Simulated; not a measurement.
# ZrK2B2F6, a composed functional: a self-consistent calculation at fixed positions

Program: an electronic-structure code (development build), plane waves with its own PAW datasets. The cell is a known structure type with other elements put in, at an estimated volume. It was generated, and needn't be a real material.

## Input

Lengths are in Å, energies in eV and positions fractional. Keys for the starting density, mixing and convergence are left out.

```yaml
crystal:
  lattice:
    - [2.725235, 4.720244, 0.0]
    - [-2.725235, 4.720244, 0.0]
    - [0.0, -3.146829, 6.024436]
  atoms:
    - { symbol: Zr, position: [0.0, 0.0, 0.0] }
    - { symbol: K, position: [0.20963, 0.20963, 0.62889] }
    - { symbol: K, position: [0.79037, 0.79037, 0.37111] }
    - { symbol: B, position: [0.4033, 0.4034, 0.21] }
    - { symbol: B, position: [0.5967, 0.5966, 0.79] }
    - { symbol: F, position: [0.25359, 0.25359, 0.21267] }
    - { symbol: F, position: [0.70549, 0.25359, 0.21267] }
    - { symbol: F, position: [0.25359, 0.70549, 0.21267] }
    - { symbol: F, position: [0.29451, 0.74641, 0.78733] }
    - { symbol: F, position: [0.74641, 0.74641, 0.78733] }
    - { symbol: F, position: [0.74641, 0.29451, 0.78733] }
kpoints:
  mp_grid: { grid: [4, 4, 3], shift: [0.0, 0.0, 0.0] }
magnetization:
  spin_polarized: false
scf:
  occupations: { method: fermi_dirac, width: 0.0469 }
  lower_state_search: "off"
hamiltonian:
  pseudopotentials: { kind: paw }
  xc: { exchange: r2scan, correlation: pbe }
basis:
  ecutwfc: 500
```

## Result

- Free energy: -12447.3799 eV per cell, -1131.5800 eV per atom (its zero depends on the PAW datasets)
- Energy extrapolated to zero smearing: -12447.3415 eV per cell
- Valence electrons: 78
- k-points at the start of the run: 26
- Spin: not polarised

Electrons near each atom are the smooth valence density's integral over a sphere (radii in Å: Zr 1.40, K 1.40, B 1.15, F 0.96). The spheres may overlap, only waves up to 11 Å⁻¹ are summed, and the values aren't ionic charges.

| Atom | Electrons |
|---|---|
| Zr 1 | 10.34 |
| K 2 | 7.87 |
| K 3 | 7.87 |
| B 4 | 4.76 |
| B 5 | 4.76 |
| F 6 | 6.89 |
| F 7 | 6.89 |
| F 8 | 6.89 |
| F 9 | 6.89 |
| F 10 | 6.89 |
| F 11 | 6.89 |

Long-wave Fourier components of the smooth valence density, as its integral over the cell times exp(-iG·r), in electrons:

| h k l | d, Å | Re | Im |
|---|---|---|---|
| 0 0 1 | 6.024 | 9.76 | 0.00 |
| 0 1 0 | 4.567 | 4.35 | 0.00 |
| 1 1 -1 | 4.567 | 4.35 | 0.00 |
| 1 0 0 | 4.567 | 4.35 | 0.00 |
| 0 1 -1 | 4.184 | 9.67 | 0.00 |
| 1 1 0 | 4.184 | 9.67 | 0.00 |
| 1 0 -1 | 4.184 | 9.67 | 0.00 |
| 0 1 1 | 3.264 | -1.80 | 0.00 |
| 1 0 1 | 3.264 | -1.80 | 0.00 |
| 1 1 -2 | 3.264 | -1.80 | 0.00 |
| 0 0 2 | 3.012 | -25.0 | 0.00 |
| 0 1 -2 | 2.870 | 24.4 | 0.00 |
| 1 1 1 | 2.870 | 24.4 | 0.00 |
| 1 0 -2 | 2.870 | 24.4 | 0.00 |

This state isn't known to be the ground state.
